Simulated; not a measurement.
# Cd5C5N10, PBE: a self-consistent calculation at fixed positions

Program: an electronic-structure code (development build), plane waves with its own PAW datasets. The cell is a slab in vacuum. It was generated, and needn't be a real material.

## Input

Lengths are in Å, energies in eV and positions fractional. Keys for the starting density, mixing and convergence are left out.

```yaml
crystal:
  lattice:
    - [6.238803, 0.0, 0.0]
    - [-0.05172, 3.550399, 0.0]
    - [0.0, 0.0, 22.237637]
  atoms:
    - { symbol: Cd, position: [0.050184, 0.91692, 0.017543] }
    - { symbol: Cd, position: [0.371516, 0.433313, 0.119024] }
    - { symbol: Cd, position: [0.667386, 0.949722, 0.228485] }
    - { symbol: Cd, position: [0.971152, 0.464322, 0.327546] }
    - { symbol: Cd, position: [0.292111, 0.953686, 0.432034] }
    - { symbol: C, position: [0.540928, 0.92425, 0.015952] }
    - { symbol: C, position: [0.866922, 0.431008, 0.122266] }
    - { symbol: C, position: [0.175028, 0.938445, 0.226847] }
    - { symbol: C, position: [0.485638, 0.46893, 0.330276] }
    - { symbol: C, position: [0.797583, 0.976766, 0.434819] }
    - { symbol: "N", position: [0.002066, 0.424395, 0.085419] }
    - { symbol: "N", position: [0.308083, 0.935348, 0.191482] }
    - { symbol: "N", position: [0.630698, 0.441678, 0.295309] }
    - { symbol: "N", position: [0.94098, 0.97353, 0.400021] }
    - { symbol: "N", position: [0.251208, 0.462088, 0.507196] }
    - { symbol: "N", position: [0.407813, 0.9281, 0.051207] }
    - { symbol: "N", position: [0.722228, 0.439102, 0.155308] }
    - { symbol: "N", position: [0.01789, 0.962396, 0.261337] }
    - { symbol: "N", position: [0.345417, 0.454968, 0.365123] }
    - { symbol: "N", position: [0.65598, 0.960261, 0.469979] }
kpoints:
  mp_grid: { grid: [3, 5, 1], shift: [0.5, 0.0, 0.0] }
magnetization:
  spin_polarized: false
scf:
  occupations: { method: fermi_dirac }
  lower_state_search: "off"
hamiltonian:
  pseudopotentials: { kind: paw }
  xc: pbe
basis:
  ecutwfc: 420
```

## Result

- Free energy: -46353.5732 eV per cell, -2317.6787 eV per atom (its zero depends on the PAW datasets)
- Energy extrapolated to zero smearing: -46353.3688 eV per cell
- Valence electrons: 170
- k-points at the start of the run: 8
- Spin: not polarised

Electrons near each atom are the smooth valence density's integral over a sphere (radii in Å: Cd 1.40, C 1.06, N 1.02). The spheres may overlap, only waves up to 11 Å⁻¹ are summed, and the values aren't ionic charges.

| Atom | Electrons |
|---|---|
| Cd 1 | 18.59 |
| Cd 2 | 18.64 |
| Cd 3 | 18.70 |
| Cd 4 | 18.72 |
| Cd 5 | 18.66 |
| C 6 | 4.53 |
| C 7 | 5.67 |
| C 8 | 5.50 |
| C 9 | 5.58 |
| C 10 | 5.58 |
| N 11 | 5.45 |
| N 12 | 5.52 |
| N 13 | 5.45 |
| N 14 | 5.41 |
| N 15 | 4.17 |
| N 16 | 5.48 |
| N 17 | 5.47 |
| N 18 | 5.32 |
| N 19 | 5.46 |
| N 20 | 5.26 |

Long-wave Fourier components of the smooth valence density, as the integral over the cell of the density times exp(-iG·r), in electrons:

| h k l | d, Å | Re | Im |
|---|---|---|---|
| 0 0 1 | 22.238 | 5.93 | -103 |
| 0 0 2 | 11.119 | 6.51 | 1.34 |
| 0 0 3 | 7.412 | 8.61 | -31.4 |
| 1 0 0 | 6.238 | 5.65 | -15.8 |
| 1 0 1 | 6.006 | 4.84 | 1.22 |
| 1 0 -1 | 6.006 | 0.29 | -0.44 |
| 0 0 4 | 5.559 | 7.48 | -1.47 |
| 1 0 2 | 5.440 | 5.35 | -13.2 |
| 1 0 -2 | 5.440 | 8.24 | -47.1 |
| 1 0 3 | 4.773 | 2.82 | 3.65 |
| 1 0 -3 | 4.773 | 67.0 | 1.80 |
| 0 0 5 | 4.447 | 5.70 | -19.4 |
| 1 0 4 | 4.150 | 10.1 | -8.13 |
| 1 0 -4 | 4.150 | 5.11 | 36.1 |

This state isn't known to be the ground state.
